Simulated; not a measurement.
# Hf2Fe4, r2SCAN with spin-orbit coupling: a self-consistent calculation at fixed positions

Program: an electronic-structure code (development build), plane waves with its own PAW datasets. The cell is a known structure type with other elements put in, at an estimated volume. It was generated, and needn't be a real material.

## Input

Lengths are in Å, energies in eV and positions fractional. Keys for the starting density, mixing and convergence are left out.

```yaml
crystal:
  lattice:
    - [0.0, 3.537888, 3.537888]
    - [3.537888, 0.0, 3.537888]
    - [3.537888, 3.537888, 0.0]
  atoms:
    - { symbol: Hf, position: [0.0, 0.0, 0.0] }
    - { symbol: Hf, position: [0.25, 0.25, 0.25] }
    - { symbol: Fe, position: [0.625, 0.625, 0.625], spin: 4, spin_axis: [0.70711, 0.70711, 0.0] }
    - { symbol: Fe, position: [0.125, 0.625, 0.625], spin: 4, spin_axis: [0.70711, 0.70711, 0.0] }
    - { symbol: Fe, position: [0.625, 0.625, 0.125], spin: 4, spin_axis: [0.70711, 0.70711, 0.0] }
    - { symbol: Fe, position: [0.625, 0.125, 0.625], spin: 4, spin_axis: [0.70711, 0.70711, 0.0] }
kpoints:
  mp_grid: { grid: [5, 5, 5], shift: [0.0, 0.0, 0.0] }
magnetization:
  noncollinear: true
  spin_orbit: true
scf:
  occupations: { method: gaussian, width: 0.0119 }
hamiltonian:
  pseudopotentials: { kind: paw_fr }
  xc: r2scan
basis:
  ecutwfc: 500
```

## Result

- Free energy: -49355.1849 eV per cell, -8225.8642 eV per atom (its zero depends on the PAW datasets)
- Energy extrapolated to zero smearing: -49355.1847 eV per cell
- Valence electrons: 116
- k-points at the start of the run: 27
- Spin: spinor wavefunctions
- Total spin moment of the cell: about (5.2, 5.2, 0.0) μB

Electrons near each atom are the smooth valence density's integral over a sphere (radii in Å: Hf 1.40, Fe 1.40). The spheres may overlap, only waves up to 11 Å⁻¹ are summed, and the values aren't ionic charges. The spin moments are the program's own, under a smooth weight round each atom that overlaps its neighbours', so an atom can show some of a neighbour's spin and they needn't add up to the total.

| Atom | Electrons | Spin moment (x, y, z), μB |
|---|---|---|
| Hf 1 | 23.98 | -0.34, -0.34, 0.00 |
| Hf 2 | 23.98 | -0.34, -0.34, 0.00 |
| Fe 3 | 15.91 | 1.64, 1.64, 0.00 |
| Fe 4 | 15.91 | 1.65, 1.65, 0.00 |
| Fe 5 | 15.91 | 1.64, 1.64, 0.00 |
| Fe 6 | 15.91 | 1.65, 1.65, 0.00 |

Long-wave Fourier components of the smooth valence density, as its integral over the cell times exp(-iG·r), in electrons:

| h k l | d, Å | Re | Im |
|---|---|---|---|
| 0 0 1 | 4.085 | 1.83 | -1.83 |
| 0 1 0 | 4.085 | 1.83 | -1.83 |
| 1 0 0 | 4.085 | 1.83 | -1.83 |
| 1 1 1 | 4.085 | 1.83 | 1.83 |
| 1 2 1 | 2.502 | 30.3 | 0.00 |
| 2 1 1 | 2.502 | 30.3 | 0.00 |
| 0 1 -1 | 2.502 | 30.3 | 0.00 |
| 1 0 -1 | 2.502 | 30.3 | 0.00 |
| 1 1 2 | 2.502 | 30.3 | 0.00 |
| 1 -1 0 | 2.502 | 30.3 | 0.00 |
| 0 1 2 | 2.133 | 25.6 | 25.6 |
| 0 2 1 | 2.133 | 25.6 | 25.6 |
| 1 0 2 | 2.133 | 25.6 | 25.6 |
| 1 2 0 | 2.133 | 25.6 | 25.6 |

This state isn't known to be the ground state.
